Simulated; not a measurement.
# Ba2Cr2S4, PBE: a self-consistent calculation at fixed positions

Program: an electronic-structure code (development build), plane waves with its own PAW datasets. The cell matches entry 4321901 of the Crystallography Open Database, at 0.979 times its volume per atom.

## Input

Lengths are in Å, energies in eV and positions fractional. Keys for the starting density, mixing and convergence are left out.

```yaml
crystal:
  lattice:
    - [4.229865, 0.0, 0.0]
    - [0.0, 4.759814, 0.0]
    - [0.0, 0.0, 9.374781]
  atoms:
    - { symbol: Ba, position: [0.25, 0.75, 0.32245] }
    - { symbol: Ba, position: [0.75, 0.25, 0.67755] }
    - { symbol: Cr, position: [0.75, 0.25, 0.0906], spin: -3.0 }
    - { symbol: Cr, position: [0.25, 0.75, 0.9094], spin: 3.0 }
    - { symbol: S, position: [0.75, 0.75, 0.0557] }
    - { symbol: S, position: [0.25, 0.25, 0.9443] }
    - { symbol: S, position: [0.75, 0.25, 0.3473] }
    - { symbol: S, position: [0.25, 0.75, 0.6527] }
kpoints:
  mp_grid: { grid: [4, 4, 2], shift: [0.0, 0.5, 0.0] }
magnetization:
  spin_polarized: true
  magnetic_field: -15.43
scf:
  occupations: { method: fermi_dirac, width: 0.0334 }
hamiltonian:
  pseudopotentials: { kind: paw }
  xc: pbe
basis:
  ecutwfc: 420
```

## Result

- Free energy: -22273.1488 eV per cell, -2784.1436 eV per atom (its zero depends on the PAW datasets)
- Energy extrapolated to zero smearing: -22273.1448 eV per cell
- Valence electrons: 72
- k-points at the start of the run: 12
- Spin: collinear
- Total spin moment of the cell: about 0.0 μB

Electrons near each atom are the smooth valence density's integral over a sphere (radii in Å: Ba 1.40, Cr 1.40, S 1.32). The spheres may overlap, only waves up to 11 Å⁻¹ are summed, and the values aren't ionic charges. The spin moments are the program's own, from other spheres that don't overlap.

| Atom | Electrons | Spin moment, μB |
|---|---|---|
| Ba 1 | 7.37 | -0.01 |
| Ba 2 | 7.37 | 0.01 |
| Cr 3 | 13.25 | -3.11 |
| Cr 4 | 13.25 | 3.10 |
| S 5 | 5.49 | 0.01 |
| S 6 | 5.49 | -0.01 |
| S 7 | 5.38 | 0.00 |
| S 8 | 5.38 | 0.00 |

Long-wave Fourier components of the smooth valence density, as its integral over the cell times exp(-iG·r), in electrons:

| h k l | d, Å | Re | Im |
|---|---|---|---|
| 0 0 1 | 9.375 | 18.7 | 0.00 |
| 0 0 2 | 4.687 | 5.82 | 0.00 |
| 0 1 1 | 4.244 | -6.11 | 0.00 |
| 0 1 -1 | 4.244 | 6.11 | 0.00 |
| 1 0 1 | 3.856 | 11.4 | 0.00 |
| 1 0 -1 | 3.856 | -11.4 | 0.00 |
| 0 1 2 | 3.340 | -14.5 | 0.00 |
| 0 1 -2 | 3.340 | 14.5 | 0.00 |
| 1 1 0 | 3.162 | 26.9 | 0.00 |
| 1 -1 0 | 3.162 | -26.9 | 0.00 |
| 1 0 2 | 3.140 | 21.6 | 0.00 |
| 1 0 -2 | 3.140 | -21.6 | 0.00 |
| 0 0 3 | 3.125 | 13.0 | 0.00 |
| 1 1 1 | 2.996 | 4.69 | 0.00 |

This state isn't known to be the ground state.
